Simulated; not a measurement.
# Mn4Ge2O8, PBE +U: a self-consistent calculation at fixed positions

Program: an electronic-structure code (development build), plane waves with its own PAW datasets. The cell matches entry 9000262 of the Crystallography Open Database, at 0.975 times its volume per atom. It carries a charge of -2 e.

## Input

Lengths are in Å, energies in eV and positions fractional. Keys for the starting density, mixing and convergence are left out.

```yaml
crystal:
  lattice:
    - [5.21805028, 0.0, 0.0]
    - [0.0, 9.19654091, 0.0]
    - [0.0, 0.0, 2.92932735]
  atoms:
    - { symbol: Mn, position: [0.0622, 0.3222, 0.5], spin: 4.5 }
    - { symbol: Mn, position: [0.9378, 0.6778, 0.5], spin: 4.5 }
    - { symbol: Mn, position: [0.5622, 0.1778, 0.5], spin: -4.5 }
    - { symbol: Mn, position: [0.4378, 0.8222, 0.5], spin: -4.5 }
    - { symbol: Ge, position: [0.0, 0.0, 0.0] }
    - { symbol: Ge, position: [0.5, 0.5, 0.0] }
    - { symbol: O, position: [0.2295, 0.0433, 0.5] }
    - { symbol: O, position: [0.7705, 0.9567, 0.5] }
    - { symbol: O, position: [0.7295, 0.4567, 0.5] }
    - { symbol: O, position: [0.2705, 0.5433, 0.5] }
    - { symbol: O, position: [0.3722, 0.3141, 0.0] }
    - { symbol: O, position: [0.6278, 0.6859, 0.0] }
    - { symbol: O, position: [0.8722, 0.1859, 0.0] }
    - { symbol: O, position: [0.1278, 0.8141, 0.0] }
kpoints:
  mp_grid: { grid: [4, 2, 6], shift: [0.0, 0.0, 0.0] }
magnetization:
  spin_polarized: true
scf:
  occupations: { method: fermi_dirac, width: 0.0275 }
hamiltonian:
  pseudopotentials: { kind: paw }
  xc: pbe
  hubbard:
    projectors: all-electron-ortho-atomic
    sites: [{ species: Mn, l: d, u_eff: 1.71 }]
total_charge: -2
basis:
  ecutwfc: 420
```

## Result

- Free energy: -28694.0031 eV per cell, -2049.5716 eV per atom (its zero depends on the PAW datasets)
- Energy extrapolated to zero smearing: -28693.9983 eV per cell
- Valence electrons: 138
- k-points at the start of the run: 24
- Spin: collinear
- Total spin moment of the cell: about 0.0 μB

Electrons near each atom are the smooth valence density's integral over a sphere (radii in Å: Mn 1.40, Ge 1.40, O 0.95). The spheres may overlap, only waves up to 11 Å⁻¹ are summed, and the values aren't ionic charges. The spin moments are the program's own, from other spheres that don't overlap.

| Atom | Electrons | Spin moment, μB |
|---|---|---|
| Mn 1 | 14.50 | 3.82 |
| Mn 2 | 14.50 | 3.82 |
| Mn 3 | 14.50 | -3.82 |
| Mn 4 | 14.50 | -3.82 |
| Ge 5 | 14.69 | 0.01 |
| Ge 6 | 14.69 | -0.01 |
| O 7 | 5.81 | -0.03 |
| O 8 | 5.81 | -0.03 |
| O 9 | 5.81 | 0.03 |
| O 10 | 5.81 | 0.03 |
| O 11 | 5.83 | 0.00 |
| O 12 | 5.83 | 0.00 |
| O 13 | 5.83 | 0.00 |
| O 14 | 5.83 | 0.00 |

Long-wave Fourier components of the smooth valence density, as the integral over the cell of the density times exp(-iG·r), in electrons:

| h k l | d, Å | Re | Im |
|---|---|---|---|
| 0 2 0 | 4.598 | -4.46 | 0.00 |
| 1 1 0 | 4.538 | 10.9 | 0.00 |
| 1 -1 0 | 4.538 | 10.9 | 0.00 |
| 1 2 0 | 3.450 | 13.6 | 0.00 |
| 1 -2 0 | 3.450 | -13.6 | 0.00 |
| 0 0 1 | 2.929 | -22.1 | 0.00 |
| 1 3 0 | 2.643 | 43.3 | 0.00 |
| 1 -3 0 | 2.643 | 43.3 | 0.00 |
| 2 0 0 | 2.609 | 28.6 | 0.00 |
| 2 1 0 | 2.510 | -10.1 | 0.00 |
| 2 -1 0 | 2.510 | 10.1 | 0.00 |
| 0 2 1 | 2.471 | 15.6 | 0.00 |
| 0 2 -1 | 2.471 | 15.6 | 0.00 |
| 1 1 1 | 2.461 | 34.0 | 0.00 |

This state isn't known to be the ground state.
